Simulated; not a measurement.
# Fe4B4Tm2, PBE: a self-consistent calculation at fixed positions

Program: an electronic-structure code (development build), plane waves with its own PAW datasets. The cell is strained, with displaced atoms. It was generated, and needn't be a real material.

## Input

Lengths are in Å, energies in eV and positions fractional. Keys for the starting density, mixing and convergence are left out.

```yaml
crystal:
  lattice:
    - [-0.034001, 6.923718, 0.038788]
    - [3.40916, -0.017, 0.011454]
    - [1.680824, 1.696598, -4.579847]
  atoms:
    - { symbol: Fe, position: [0.352232, 0.220642, 0.510013] }
    - { symbol: Fe, position: [0.889753, 0.274301, 0.502399] }
    - { symbol: Fe, position: [0.144156, 0.69747, 0.500661] }
    - { symbol: Fe, position: [0.635896, 0.715352, 0.522644] }
    - { symbol: B, position: [0.197818, 0.39907, 0.256242] }
    - { symbol: B, position: [0.673481, 0.400733, 0.268472] }
    - { symbol: B, position: [0.306962, 0.61851, 0.752188] }
    - { symbol: B, position: [0.820499, 0.594212, 0.762762] }
    - { symbol: Tm, position: [0.003706, 0.936752, 0.044764] }
    - { symbol: Tm, position: [0.50932, 0.921338, 0.000141] }
kpoints:
  mp_grid: { grid: [3, 6, 4], shift: [0.0, 0.5, 0.0] }
magnetization:
  spin_polarized: false
scf:
  occupations: { method: fermi_dirac }
  lower_state_search: "off"
hamiltonian:
  pseudopotentials: { kind: paw }
  xc: pbe
basis:
  ecutwfc: 420
```

## Result

- Free energy: -44369.4429 eV per cell, -4436.9443 eV per atom (its zero depends on the PAW datasets)
- Energy extrapolated to zero smearing: -44369.0013 eV per cell
- Valence electrons: 122
- k-points at the start of the run: 36
- Spin: not polarised

Electrons near each atom are the smooth valence density's integral over a sphere (radii in Å: Fe 1.40, B 1.15, Tm 1.40). The spheres may overlap, only waves up to 11 Å⁻¹ are summed, and the values aren't ionic charges.

| Atom | Electrons |
|---|---|
| Fe 1 | 16.82 |
| Fe 2 | 16.65 |
| Fe 3 | 17.02 |
| Fe 4 | 16.56 |
| B 5 | 3.39 |
| B 6 | 3.04 |
| B 7 | 3.12 |
| B 8 | 3.03 |
| Tm 9 | 21.19 |
| Tm 10 | 21.19 |

Long-wave Fourier components of the smooth valence density, as its integral over the cell times exp(-iG·r), in electrons:

| h k l | d, Å | Re | Im |
|---|---|---|---|
| 1 0 0 | 6.503 | 1.80 | -2.40 |
| 0 0 1 | 4.595 | -17.5 | -2.26 |
| 1 0 1 | 4.563 | -3.53 | -2.98 |
| 1 0 -1 | 3.262 | -1.25 | 8.65 |
| 2 0 0 | 3.252 | 22.8 | -2.96 |
| 2 0 1 | 3.227 | 34.0 | -7.27 |
| 0 1 0 | 3.203 | 18.4 | 13.7 |
| 0 1 1 | 3.189 | 32.3 | 10.4 |
| 1 -1 0 | 3.029 | -0.71 | 2.64 |
| 1 1 1 | 3.000 | 7.53 | -2.40 |
| 1 -1 -1 | 2.744 | 3.97 | 3.81 |
| 1 1 0 | 2.740 | -4.24 | -4.92 |
| 1 0 2 | 2.446 | 0.42 | -6.50 |
| 2 -1 0 | 2.441 | -10.4 | -5.41 |

This state isn't known to be the ground state.
